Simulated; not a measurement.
# Sn3AuGa, PBE: a self-consistent calculation at fixed positions

Program: an electronic-structure code (development build), plane waves with its own PAW datasets. The cell is a crystal's, with a point defect. It was generated, and needn't be a real material.

## Input

Lengths are in Å, energies in eV and positions fractional. Keys for the starting density, mixing and convergence are left out.

```yaml
crystal:
  lattice:
    - [-3.080961, 3.080252, 3.033865]
    - [3.128347, -3.124625, 3.125625]
    - [3.119026, 3.16269, -3.078239]
  atoms:
    - { symbol: Sn, position: [0.000422, 0.511942, 0.473709] }
    - { symbol: Sn, position: [0.452956, 0.990091, 0.488509] }
    - { symbol: Sn, position: [0.542356, 0.537768, 0.052128] }
    - { symbol: Au, position: [0.94, 0.982037, 0.956371] }
    - { symbol: Ga, position: [0.478007, 0.487691, 0.441435] }
kpoints:
  mp_grid: { grid: [4, 4, 4], shift: [0.5, 0.0, 0.5] }
magnetization:
  spin_polarized: false
scf:
  occupations: { method: fermi_dirac }
  lower_state_search: "off"
hamiltonian:
  pseudopotentials: { kind: paw }
  xc: pbe
basis:
  ecutwfc: 420
```

## Result

- Free energy: -35003.0102 eV per cell, -7000.6020 eV per atom (its zero depends on the PAW datasets)
- Energy extrapolated to zero smearing: -35002.9701 eV per cell
- Valence electrons: 74
- k-points at the start of the run: 32
- Spin: not polarised

Electrons near each atom are the smooth valence density's integral over a sphere (radii in Å: Sn 1.40, Au 1.40, Ga 1.40). The spheres may overlap, only waves up to 11 Å⁻¹ are summed, and the values aren't ionic charges.

| Atom | Electrons |
|---|---|
| Sn 1 | 12.31 |
| Sn 2 | 12.28 |
| Sn 3 | 12.37 |
| Au 4 | 17.80 |
| Ga 5 | 12.46 |

Long-wave Fourier components of the smooth valence density, as its integral over the cell times exp(-iG·r), in electrons:

| h k l | d, Å | Re | Im |
|---|---|---|---|
| 0 0 1 | 4.443 | -6.47 | -5.68 |
| 0 1 0 | 4.420 | -5.97 | 4.78 |
| 0 1 -1 | 4.416 | 14.3 | -8.84 |
| 1 -1 0 | 4.388 | 14.9 | 1.08 |
| 1 0 0 | 4.353 | -6.33 | 3.70 |
| 1 0 -1 | 4.352 | 14.7 | 2.51 |
| 1 -1 -1 | 3.123 | 28.0 | 5.74 |
| 1 -1 1 | 3.121 | 26.0 | 3.91 |
| 1 1 -1 | 3.079 | 26.8 | 2.90 |
| 0 1 1 | 2.561 | 10.8 | 10.8 |
| 0 1 -2 | 2.559 | -3.25 | 0.23 |
| 1 -2 0 | 2.553 | -5.18 | 0.06 |
| 1 -2 1 | 2.551 | 9.96 | 7.31 |
| 1 0 1 | 2.547 | 8.94 | 15.4 |

This state isn't known to be the ground state.
